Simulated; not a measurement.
# Si8Na8, PBE: a self-consistent calculation at fixed positions

Program: an electronic-structure code (development build), plane waves with its own PAW datasets. The cell is a slab in vacuum. It was generated, and needn't be a real material.

## Input

Lengths are in Å, energies in eV and positions fractional. Keys for the starting density, mixing and convergence are left out.

```yaml
crystal:
  lattice:
    - [6.75279, 0.0, 0.0]
    - [-0.144011, -12.214779, 0.0]
    - [0.0, 0.0, 17.824278]
  atoms:
    - { symbol: Si, position: [0.70815, 0.542462, 0.25087] }
    - { symbol: Si, position: [0.709808, 0.57178, 0.112337] }
    - { symbol: Si, position: [0.648345, 0.070326, 0.111296] }
    - { symbol: Si, position: [0.616368, 0.047863, 0.261361] }
    - { symbol: Si, position: [0.449379, 0.44861, 0.180603] }
    - { symbol: Si, position: [0.441735, 0.644088, 0.186059] }
    - { symbol: Si, position: [0.868581, 0.167738, 0.193414] }
    - { symbol: Si, position: [0.880016, 0.95953, 0.176791] }
    - { symbol: Na, position: [0.265703, 0.591349, 0.052287] }
    - { symbol: Na, position: [0.757213, 0.818057, 0.040549] }
    - { symbol: Na, position: [0.592868, 0.293334, 0.048838] }
    - { symbol: Na, position: [0.124033, 0.106787, 0.044897] }
    - { symbol: Na, position: [0.005037, 0.695129, 0.228827] }
    - { symbol: Na, position: [0.036087, 0.392894, 0.148824] }
    - { symbol: Na, position: [0.323477, 0.895056, 0.14229] }
    - { symbol: Na, position: [0.333792, 0.213058, 0.231386] }
kpoints:
  mp_grid: { grid: [3, 2, 1], shift: [0.5, 0.5, 0.0] }
magnetization:
  spin_polarized: false
scf:
  occupations: { method: fermi_dirac }
  lower_state_search: "off"
hamiltonian:
  pseudopotentials: { kind: paw }
  xc: pbe
basis:
  ecutwfc: 420
```

## Result

- Free energy: -16972.9470 eV per cell, -1060.8092 eV per atom (its zero depends on the PAW datasets)
- Energy extrapolated to zero smearing: -16972.8777 eV per cell
- Valence electrons: 104
- k-points at the start of the run: 3
- Spin: not polarised

Electrons near each atom are the smooth valence density's integral over a sphere (radii in Å: Si 1.40, Na 1.40). The spheres may overlap, only waves up to 11 Å⁻¹ are summed, and the values aren't ionic charges.

| Atom | Electrons |
|---|---|
| Si 1 | 3.18 |
| Si 2 | 3.18 |
| Si 3 | 3.24 |
| Si 4 | 3.00 |
| Si 5 | 3.24 |
| Si 6 | 3.30 |
| Si 7 | 3.17 |
| Si 8 | 3.16 |
| Na 9 | 8.23 |
| Na 10 | 8.17 |
| Na 11 | 8.20 |
| Na 12 | 8.15 |
| Na 13 | 8.21 |
| Na 14 | 8.23 |
| Na 15 | 8.20 |
| Na 16 | 8.21 |

Long-wave Fourier components of the smooth valence density, as the integral over the cell of the density times exp(-iG·r), in electrons:

| h k l | d, Å | Re | Im |
|---|---|---|---|
| 0 0 1 | 17.824 | 58.6 | -69.1 |
| 0 1 0 | 12.215 | -0.53 | -2.19 |
| 0 1 1 | 10.076 | -1.03 | 0.85 |
| 0 1 -1 | 10.076 | 2.25 | -2.52 |
| 0 0 2 | 8.912 | -8.05 | -56.6 |
| 0 1 2 | 7.199 | 2.11 | 1.74 |
| 0 1 -2 | 7.199 | 3.56 | -0.53 |
| 1 0 0 | 6.752 | -0.69 | -4.16 |
| 1 0 1 | 6.314 | -5.31 | -3.22 |
| 1 0 -1 | 6.314 | 3.54 | -1.68 |
| 0 2 0 | 6.107 | -4.71 | -8.31 |
| 0 0 3 | 5.941 | -14.1 | -12.0 |
| 1 -1 0 | 5.939 | 3.54 | -3.69 |
| 1 1 0 | 5.880 | -4.22 | 7.33 |

This state isn't known to be the ground state.
